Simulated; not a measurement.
# HgAg2I4, PBE: a self-consistent calculation at fixed positions

Program: an electronic-structure code (development build), plane waves with its own PAW datasets. The cell is strained, with displaced atoms. It was generated, and needn't be a real material.

## Input

Lengths are in Å, energies in eV and positions fractional. Keys for the starting density, mixing and convergence are left out.

```yaml
crystal:
  lattice:
    - [0.011507, 6.145853, -0.07741]
    - [6.150768, 0.011507, -0.036845]
    - [3.11798, 3.156084, -6.430017]
  atoms:
    - { symbol: Hg, position: [0.975104, 0.004912, 0.003811] }
    - { symbol: Ag, position: [0.492419, 0.494167, 0.004039] }
    - { symbol: I, position: [0.380015, 0.380997, 0.728298] }
    - { symbol: I, position: [0.631465, 0.115332, 0.233697] }
    - { symbol: I, position: [0.877043, 0.862105, 0.760144] }
    - { symbol: I, position: [0.135927, 0.633274, 0.267678] }
    - { symbol: Ag, position: [0.759045, 0.253413, 0.489563] }
kpoints:
  mp_grid: { grid: [4, 3, 3], shift: [0.5, 0.0, 0.0] }
magnetization:
  spin_polarized: false
scf:
  occupations: { method: fermi_dirac }
  lower_state_search: "off"
hamiltonian:
  pseudopotentials: { kind: paw }
  xc: pbe
basis:
  ecutwfc: 420
```

## Result

- Free energy: -59047.1036 eV per cell, -8435.3005 eV per atom (its zero depends on the PAW datasets)
- Energy extrapolated to zero smearing: -59047.1036 eV per cell
- Valence electrons: 126
- k-points at the start of the run: 18
- Spin: not polarised

Electrons near each atom are the smooth valence density's integral over a sphere (radii in Å: Hg 1.40, Ag 1.40, I 1.40). The spheres may overlap, only waves up to 11 Å⁻¹ are summed, and the values aren't ionic charges.

| Atom | Electrons |
|---|---|
| Hg 1 | 18.77 |
| Ag 2 | 18.11 |
| I 3 | 15.14 |
| I 4 | 15.25 |
| I 5 | 15.17 |
| I 6 | 15.13 |
| Ag 7 | 18.09 |

Long-wave Fourier components of the smooth valence density, as its integral over the cell times exp(-iG·r), in electrons:

| h k l | d, Å | Re | Im |
|---|---|---|---|
| 0 0 1 | 6.371 | 16.5 | -1.95 |
| 1 0 1 | 5.589 | -0.04 | -10.3 |
| 0 1 1 | 5.564 | 3.80 | 13.1 |
| 0 1 0 | 5.514 | -0.03 | -15.4 |
| 1 0 0 | 5.482 | 0.73 | 18.3 |
| 1 1 1 | 4.355 | 15.0 | 0.38 |
| 1 -1 0 | 4.339 | 15.3 | 4.02 |
| 1 1 2 | 3.639 | 43.1 | -43.2 |
| 1 -1 1 | 3.602 | 44.0 | 48.6 |
| 1 -1 -1 | 3.571 | 38.8 | -43.7 |
| 1 1 0 | 3.553 | 43.2 | 47.7 |
| 1 0 2 | 3.535 | -0.51 | 21.8 |
| 0 1 2 | 3.514 | -5.33 | -17.0 |
| 0 1 -1 | 3.476 | 4.58 | 14.5 |

This state isn't known to be the ground state.
